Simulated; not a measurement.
# Fe2AlB2, PBE +U with spin-orbit coupling: a self-consistent calculation at fixed positions

Program: an electronic-structure code (development build), plane waves with its own PAW datasets. The cell is a known structure type with other elements put in, then strained and with its atoms displaced. It was generated, and needn't be a real material.

## Input

Lengths are in Å, energies in eV and positions fractional. Keys for the starting density, mixing and convergence are left out.

```yaml
crystal:
  lattice:
    - [2.924177, -0.037878, 0.041582]
    - [1.533728, -5.561548, 0.019987]
    - [-0.041229, -0.000421, -2.780954]
  atoms:
    - { symbol: Fe, position: [0.156756, 0.7093, 0.998688] }
    - { symbol: Fe, position: [0.860642, 0.291027, 0.996505] }
    - { symbol: Al, position: [0.486543, 0.997766, 0.502747] }
    - { symbol: B, position: [0.292824, 0.415245, 0.499357] }
    - { symbol: B, position: [0.71472, 0.586564, 0.505635] }
kpoints:
  mp_grid: { grid: [6, 3, 6], shift: [0.0, 0.0, 0.5] }
magnetization:
  noncollinear: true
  spin_orbit: true
scf:
  occupations: { method: cold, width: 0.2061 }
hamiltonian:
  pseudopotentials: { kind: paw_fr }
  xc: pbe
  hubbard:
    projectors: all-electron-ortho-atomic
    sites: [{ species: Fe, l: d, u_eff: 1.56 }]
basis:
  ecutwfc: 420
```

## Result

- Free energy: -9809.1849 eV per cell, -1961.8370 eV per atom (its zero depends on the PAW datasets)
- Energy extrapolated to zero smearing: -9809.1837 eV per cell
- Valence electrons: 41
- k-points at the start of the run: 54
- Spin: spinor wavefunctions, with every site's spin moment under 0.01 μB

Electrons near each atom are the smooth valence density's integral over a sphere (radii in Å: Fe 1.40, Al 1.40, B 1.15). The spheres may overlap, only waves up to 11 Å⁻¹ are summed, and the values aren't ionic charges.

| Atom | Electrons |
|---|---|
| Fe 1 | 16.58 |
| Fe 2 | 16.55 |
| Al 3 | 2.61 |
| B 4 | 3.47 |
| B 5 | 3.48 |

Eigenvalues of the Hubbard occupation matrices (spin and orbital together):

- Fe 1 3d: 0.61 0.61 0.69 0.69 0.72 0.72 0.74 0.74 0.77 0.77
- Fe 2 3d: 0.60 0.60 0.69 0.69 0.73 0.73 0.74 0.74 0.77 0.77

Long-wave Fourier components of the smooth valence density, as its integral over the cell times exp(-iG·r), in electrons:

| h k l | d, Å | Re | Im |
|---|---|---|---|
| 0 1 0 | 5.541 | -9.48 | 0.06 |
| 1 1 0 | 2.844 | 12.7 | -0.81 |
| 1 0 0 | 2.808 | 12.2 | -0.76 |
| 0 0 1 | 2.780 | 19.2 | 0.39 |
| 0 2 0 | 2.771 | -17.5 | 0.04 |
| 0 1 1 | 2.486 | -3.48 | -0.11 |
| 0 1 -1 | 2.484 | -3.71 | 0.10 |
| 1 2 0 | 2.321 | -16.3 | 0.95 |
| 1 -1 0 | 2.264 | -16.3 | 0.92 |
| 1 1 -1 | 2.017 | 10.6 | -0.75 |
| 1 0 -1 | 2.004 | 10.3 | -0.72 |
| 0 2 1 | 1.963 | -14.7 | -0.17 |
| 0 2 -1 | 1.962 | -14.6 | 0.25 |
| 1 1 1 | 1.961 | 10.5 | -0.44 |

A later search on this cell and these settings reached a state 124 meV per atom lower, so the state above isn't the ground state.
